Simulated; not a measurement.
# Au4U2In2, PBE +U: a self-consistent calculation at fixed positions

Program: an electronic-structure code (development build), plane waves with its own PAW datasets. The cell matches entry 1510434 of the Crystallography Open Database, at 1.018 times its volume per atom.

## Input

Lengths are in Å, energies in eV and positions fractional. Keys for the starting density, mixing and convergence are left out.

```yaml
crystal:
  lattice:
    - [0.0, 3.50468774, 3.50468774]
    - [7.00937549, 0.0, 7.00937549]
    - [3.50468774, 3.50468774, 0.0]
  atoms:
    - { symbol: Au, position: [0.25, 0.125, 0.25] }
    - { symbol: Au, position: [0.25, 0.625, 0.25] }
    - { symbol: Au, position: [0.75, 0.375, 0.75] }
    - { symbol: Au, position: [0.75, 0.875, 0.75] }
    - { symbol: U, position: [0.5, 0.25, 0.5], spin: 2.0 }
    - { symbol: U, position: [0.5, 0.75, 0.5], spin: -2.0 }
    - { symbol: In, position: [0.0, 0.0, 0.0] }
    - { symbol: In, position: [0.0, 0.5, 0.0] }
kpoints:
  mp_grid: { grid: [5, 3, 5], shift: [0.0, 0.0, 0.0] }
magnetization:
  spin_polarized: true
scf:
  occupations: { method: cold, width: 0.0846 }
hamiltonian:
  pseudopotentials: { kind: paw }
  xc: pbe
  hubbard:
    projectors: all-electron-ortho-atomic
    sites: [{ species: U, l: f, u: 4.94, j: 0.63 }]
basis:
  ecutwfc: 420
```

## Result

- Free energy: -91975.1476 eV per cell, -11496.8935 eV per atom (its zero depends on the PAW datasets)
- Energy extrapolated to zero smearing: -91975.1490 eV per cell
- Valence electrons: 130
- k-points at the start of the run: 24
- Spin: collinear
- Total spin moment of the cell: about 0.0 μB

Electrons near each atom are the smooth valence density's integral over a sphere (radii in Å: Au 1.40, U 1.40, In 1.40). The spheres may overlap, only waves up to 11 Å⁻¹ are summed, and the values aren't ionic charges. The spin moments are the program's own, from other spheres that don't overlap.

| Atom | Electrons | Spin moment, μB |
|---|---|---|
| Au 1 | 17.93 | 0.01 |
| Au 2 | 17.93 | -0.01 |
| Au 3 | 17.93 | 0.01 |
| Au 4 | 17.93 | -0.01 |
| U 5 | 10.99 | 2.72 |
| U 6 | 10.99 | -2.72 |
| In 7 | 11.46 | 0.00 |
| In 8 | 11.46 | 0.00 |

Long-wave Fourier components of the smooth valence density, as the integral over the cell of the density times exp(-iG·r), in electrons:

| h k l | d, Å | Re | Im |
|---|---|---|---|
| 0 2 0 | 4.047 | 2.45 | 0.00 |
| 0 0 1 | 4.047 | 2.44 | 0.00 |
| 1 2 1 | 4.047 | 2.43 | 0.00 |
| 1 0 0 | 4.047 | 2.44 | 0.00 |
| 1 0 1 | 3.505 | -22.0 | 0.00 |
| 0 2 1 | 3.505 | -22.0 | 0.00 |
| 1 2 0 | 3.505 | -22.0 | 0.00 |
| 0 2 -1 | 2.478 | 58.5 | 0.00 |
| 1 4 1 | 2.478 | 58.5 | 0.00 |
| 1 -2 0 | 2.478 | 58.5 | 0.00 |
| 1 2 2 | 2.478 | 58.5 | 0.00 |
| 1 0 -1 | 2.478 | 58.5 | 0.00 |
| 2 2 1 | 2.478 | 58.5 | 0.00 |
| 1 4 0 | 2.113 | 5.07 | 0.00 |

This state isn't known to be the ground state. An open f shell has many self-consistent states, and a run often ends in a higher one.
